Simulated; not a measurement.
# Y2Pt4, a composed functional: a self-consistent calculation at fixed positions

Program: an electronic-structure code (development build), plane waves with its own PAW datasets. The cell is a known structure type with other elements put in, at an estimated volume. It was generated, and needn't be a real material.

## Input

Lengths are in Å, energies in eV and positions fractional. Keys for the starting density, mixing and convergence are left out.

```yaml
crystal:
  lattice:
    - [0.0, 3.914374, 3.914374]
    - [3.914374, 0.0, 3.914374]
    - [3.914374, 3.914374, 0.0]
  atoms:
    - { symbol: "Y", position: [0.0, 0.0, 0.0] }
    - { symbol: "Y", position: [0.25, 0.25, 0.25] }
    - { symbol: Pt, position: [0.625, 0.625, 0.625] }
    - { symbol: Pt, position: [0.125, 0.625, 0.625] }
    - { symbol: Pt, position: [0.625, 0.625, 0.125] }
    - { symbol: Pt, position: [0.625, 0.125, 0.625] }
kpoints:
  mp_grid: { grid: [2, 2, 2], shift: [0, 0, 0] }
magnetization:
  spin_polarized: false
scf:
  occupations: { method: fermi_dirac }
hamiltonian:
  pseudopotentials: { kind: paw }
  xc:
    exchange: hjs_pbesol
    correlation: pbesol
    exx: { coeff: 0.348, omega: 0.22 }
basis:
  ecutwfc: 420
```

## Result

The hybrid ran on the mesh above. Its free energy and density were then corrected to a 4×4×4 mesh, by adding the change that a PBEsol run showed between the two meshes.

- Free energy: -57391.9991 eV per cell, -9565.3332 eV per atom (its zero depends on the PAW datasets)
- Valence electrons: 94
- k-points at the start of the run: 3
- Spin: not polarised

Electrons near each atom are the smooth valence density's integral over a sphere (radii in Å: Y 1.40, Pt 1.40). The spheres may overlap, only waves up to 11 Å⁻¹ are summed, and the values aren't ionic charges.

| Atom | Electrons |
|---|---|
| Y 1 | 8.72 |
| Y 2 | 8.72 |
| Pt 3 | 17.04 |
| Pt 4 | 17.04 |
| Pt 5 | 17.04 |
| Pt 6 | 17.04 |

Long-wave Fourier components of the smooth valence density, as its integral over the cell times exp(-iG·r), in electrons:

| h k l | d, Å | Re | Im |
|---|---|---|---|
| 0 0 1 | 4.520 | -12.8 | 12.8 |
| 0 1 0 | 4.520 | -12.8 | 12.8 |
| 1 0 0 | 4.520 | -12.8 | 12.8 |
| 1 1 1 | 4.520 | -12.8 | -12.8 |
| 0 1 -1 | 2.768 | 9.23 | 0.00 |
| 1 0 -1 | 2.768 | 9.23 | 0.00 |
| 1 1 2 | 2.768 | 9.23 | 0.00 |
| 1 2 1 | 2.768 | 9.23 | 0.00 |
| 1 -1 0 | 2.768 | 9.23 | 0.00 |
| 2 1 1 | 2.768 | 9.23 | 0.00 |
| 0 1 2 | 2.361 | 15.5 | 15.5 |
| 0 2 1 | 2.361 | 15.5 | 15.5 |
| 1 0 2 | 2.361 | 15.5 | 15.5 |
| 1 1 -1 | 2.361 | 15.5 | -15.5 |

This state isn't known to be the ground state.
